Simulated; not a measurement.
# IrSi3LaB, HSE06: a self-consistent calculation at fixed positions

Program: an electronic-structure code (development build), plane waves with its own PAW datasets. The cell is a crystal's, with a point defect. It was generated, and needn't be a real material.

## Input

Lengths are in Å, energies in eV and positions fractional. Keys for the starting density, mixing and convergence are left out.

```yaml
crystal:
  lattice:
    - [0.006927, 4.454069, -0.003591]
    - [4.472075, 0.006927, -0.01863]
    - [2.260902, 2.234623, -5.116695]
  atoms:
    - { symbol: Ir, position: [0.988286, 0.965418, 0.016882] }
    - { symbol: Si, position: [0.739456, 0.763327, 0.47641] }
    - { symbol: Si, position: [0.640707, 0.104702, 0.801012] }
    - { symbol: Si, position: [0.112887, 0.604298, 0.765708] }
    - { symbol: La, position: [0.323352, 0.329799, 0.331978] }
    - { symbol: B, position: [0.757056, 0.725475, 0.762513] }
kpoints:
  mp_grid: { grid: [3, 3, 2], shift: [0, 0, 0] }
magnetization:
  spin_polarized: false
scf:
  occupations: { method: gaussian, width: 0.0108 }
hamiltonian:
  pseudopotentials: { kind: paw }
  xc: hse06
basis:
  ecutwfc: 420
```

## Result

The hybrid ran on the mesh above. Its free energy and density were then corrected to a 5×5×4 mesh, by adding the change that a PBE run showed between the two meshes.

- Free energy: -20256.1335 eV per cell, -3376.0222 eV per atom (its zero depends on the PAW datasets)
- Valence electrons: 43
- k-points at the start of the run: 10
- Spin: not polarised

Electrons near each atom are the smooth valence density's integral over a sphere (radii in Å: Ir 1.40, Si 1.40, La 1.40, B 1.15). The spheres may overlap, only waves up to 11 Å⁻¹ are summed, and the values aren't ionic charges.

| Atom | Electrons |
|---|---|
| Ir 1 | 16.17 |
| Si 2 | 4.01 |
| Si 3 | 3.79 |
| Si 4 | 3.93 |
| La 5 | 8.15 |
| B 6 | 3.74 |

Long-wave Fourier components of the smooth valence density, as its integral over the cell times exp(-iG·r), in electrons:

| h k l | d, Å | Re | Im |
|---|---|---|---|
| 0 0 1 | 5.105 | 9.04 | -0.92 |
| 0 1 1 | 4.109 | 7.76 | 4.00 |
| 1 0 1 | 4.085 | 7.21 | 3.51 |
| 0 1 0 | 4.084 | 9.29 | 1.52 |
| 1 0 0 | 4.080 | 10.2 | -0.11 |
| 1 1 1 | 3.161 | 13.5 | 1.03 |
| 1 -1 0 | 3.151 | 15.1 | -1.13 |
| 0 1 2 | 2.719 | 12.3 | -0.33 |
| 1 0 2 | 2.707 | 11.0 | -1.76 |
| 1 0 -1 | 2.702 | 13.2 | 1.05 |
| 0 1 -1 | 2.698 | 12.9 | 2.34 |
| 1 1 2 | 2.696 | 7.89 | -3.93 |
| 1 -1 -1 | 2.687 | 6.07 | 2.52 |
| 1 1 0 | 2.679 | 4.42 | 6.32 |

This state isn't known to be the ground state.
